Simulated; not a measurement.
# F2S2Ce2, PBE: a self-consistent calculation at fixed positions

Program: an electronic-structure code (development build), plane waves with its own PAW datasets. The cell matches entry 1525884 of the Crystallography Open Database, at 0.998 times its volume per atom.

## Input

Lengths are in Å, energies in eV and positions fractional. Keys for the starting density, mixing and convergence are left out.

```yaml
crystal:
  lattice:
    - [3.98862749, 0.0, 0.0]
    - [0.0, 3.98862749, 0.0]
    - [0.0, 0.0, 6.94195249]
  atoms:
    - { symbol: F, position: [0.75, 0.25, 0.0] }
    - { symbol: F, position: [0.25, 0.75, 0.0] }
    - { symbol: S, position: [0.25, 0.25, 0.648] }
    - { symbol: S, position: [0.75, 0.75, 0.352] }
    - { symbol: Ce, position: [0.25, 0.25, 0.2316] }
    - { symbol: Ce, position: [0.75, 0.75, 0.7684] }
kpoints:
  mp_grid: { grid: [5, 5, 3], shift: [0.5, 0.5, 0.0] }
magnetization:
  spin_polarized: true
scf:
  occupations: { method: cold, width: 0.0966 }
hamiltonian:
  pseudopotentials: { kind: paw }
  xc: pbe
basis:
  ecutwfc: 420
```

## Result

- Free energy: -16584.0440 eV per cell, -2764.0073 eV per atom (its zero depends on the PAW datasets)
- Energy extrapolated to zero smearing: -16584.0503 eV per cell
- Valence electrons: 50
- k-points at the start of the run: 38 (the crystal's symmetry wasn't imposed)
- Spin: collinear
- Total spin moment of the cell: about 2.0 μB

Electrons near each atom are the smooth valence density's integral over a sphere (radii in Å: F 0.96, S 1.32, Ce 1.40). The spheres may overlap, only waves up to 11 Å⁻¹ are summed, and the values aren't ionic charges. The spin moments are the program's own, from other spheres that don't overlap.

| Atom | Electrons | Spin moment, μB |
|---|---|---|
| F 1 | 6.71 | 0.00 |
| F 2 | 6.71 | 0.00 |
| S 3 | 5.41 | -0.02 |
| S 4 | 5.41 | -0.02 |
| Ce 5 | 9.25 | 0.92 |
| Ce 6 | 9.25 | 0.92 |

Long-wave Fourier components of the smooth valence density, as its integral over the cell times exp(-iG·r), in electrons:

| h k l | d, Å | Re | Im |
|---|---|---|---|
| 0 0 1 | 6.942 | 9.31 | 0.00 |
| 0 0 2 | 3.471 | -1.37 | 0.00 |
| 0 1 1 | 3.458 | -5.89 | 0.00 |
| 0 1 -1 | 3.458 | 5.89 | 0.00 |
| 1 0 1 | 3.458 | -5.89 | 0.00 |
| 1 0 -1 | 3.458 | 5.89 | 0.00 |
| 1 1 0 | 2.820 | -2.45 | 0.00 |
| 1 -1 0 | 2.820 | 2.45 | 0.00 |
| 0 1 2 | 2.618 | -5.51 | 0.00 |
| 0 1 -2 | 2.618 | 5.51 | 0.00 |
| 1 0 2 | 2.618 | -5.51 | 0.00 |
| 1 0 -2 | 2.618 | 5.51 | 0.00 |
| 1 1 1 | 2.613 | 11.7 | 0.00 |
| 1 1 -1 | 2.613 | 11.7 | 0.00 |

This state isn't known to be the ground state. An open f shell has many self-consistent states, and a run often ends in a higher one.
